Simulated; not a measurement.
# I2Na4Te, r2SCAN: a self-consistent calculation at fixed positions

Program: an electronic-structure code (development build), plane waves with its own PAW datasets. The cell is a known structure type with other elements put in, at an estimated volume. It was generated, and needn't be a real material.

## Input

Lengths are in Å, energies in eV and positions fractional. Keys for the starting density, mixing and convergence are left out.

```yaml
crystal:
  lattice:
    - [0.0, 4.884038, 0.0]
    - [4.884038, 0.0, 0.0]
    - [2.442019, 2.442019, -8.36458]
  atoms:
    - { symbol: I, position: [0.357, 0.357, 0.286] }
    - { symbol: I, position: [0.643, 0.643, 0.714] }
    - { symbol: Na, position: [0.155, 0.155, 0.69] }
    - { symbol: Na, position: [0.845, 0.845, 0.31] }
    - { symbol: Na, position: [0.5, 0.0, 0.0] }
    - { symbol: Na, position: [0.0, 0.5, 0.0] }
    - { symbol: Te, position: [0.0, 0.0, 0.0] }
kpoints:
  mp_grid: { grid: [4, 4, 2], shift: [0.0, 0.0, 0.0] }
magnetization:
  spin_polarized: false
scf:
  occupations: { method: fermi_dirac, width: 0.074 }
  lower_state_search: "off"
hamiltonian:
  pseudopotentials: { kind: paw }
  xc: r2scan
total_charge: 1
basis:
  ecutwfc: 500
```

## Result

- Free energy: -28015.0012 eV per cell, -4002.1430 eV per atom (its zero depends on the PAW datasets)
- Energy extrapolated to zero smearing: -28014.9354 eV per cell
- Valence electrons: 85
- k-points at the start of the run: 14
- Spin: not polarised

Electrons near each atom are the smooth valence density's integral over a sphere (radii in Å: I 1.40, Na 1.40, Te 1.40). The spheres may overlap, only waves up to 11 Å⁻¹ are summed, and the values aren't ionic charges.

| Atom | Electrons |
|---|---|
| I 1 | 15.04 |
| I 2 | 15.04 |
| Na 3 | 8.27 |
| Na 4 | 8.27 |
| Na 5 | 8.64 |
| Na 6 | 8.64 |
| Te 7 | 14.46 |

Long-wave Fourier components of the smooth valence density, as its integral over the cell times exp(-iG·r), in electrons:

| h k l | d, Å | Re | Im |
|---|---|---|---|
| 0 0 1 | 8.365 | 18.5 | 0.00 |
| 0 1 0 | 4.688 | 4.50 | 0.00 |
| 0 1 1 | 4.688 | 4.50 | 0.00 |
| 1 0 0 | 4.688 | 4.50 | 0.00 |
| 1 0 1 | 4.688 | 4.50 | 0.00 |
| 0 0 2 | 4.182 | -6.89 | 0.00 |
| 0 1 2 | 3.674 | 18.5 | 0.00 |
| 0 1 -1 | 3.674 | 18.5 | 0.00 |
| 1 0 2 | 3.674 | 18.5 | 0.00 |
| 1 0 -1 | 3.674 | 18.5 | 0.00 |
| 1 1 1 | 3.454 | 33.2 | 0.00 |
| 1 -1 0 | 3.454 | 33.2 | 0.00 |
| 1 1 0 | 3.192 | -13.4 | 0.00 |
| 1 1 2 | 3.192 | -13.4 | 0.00 |

This state isn't known to be the ground state.
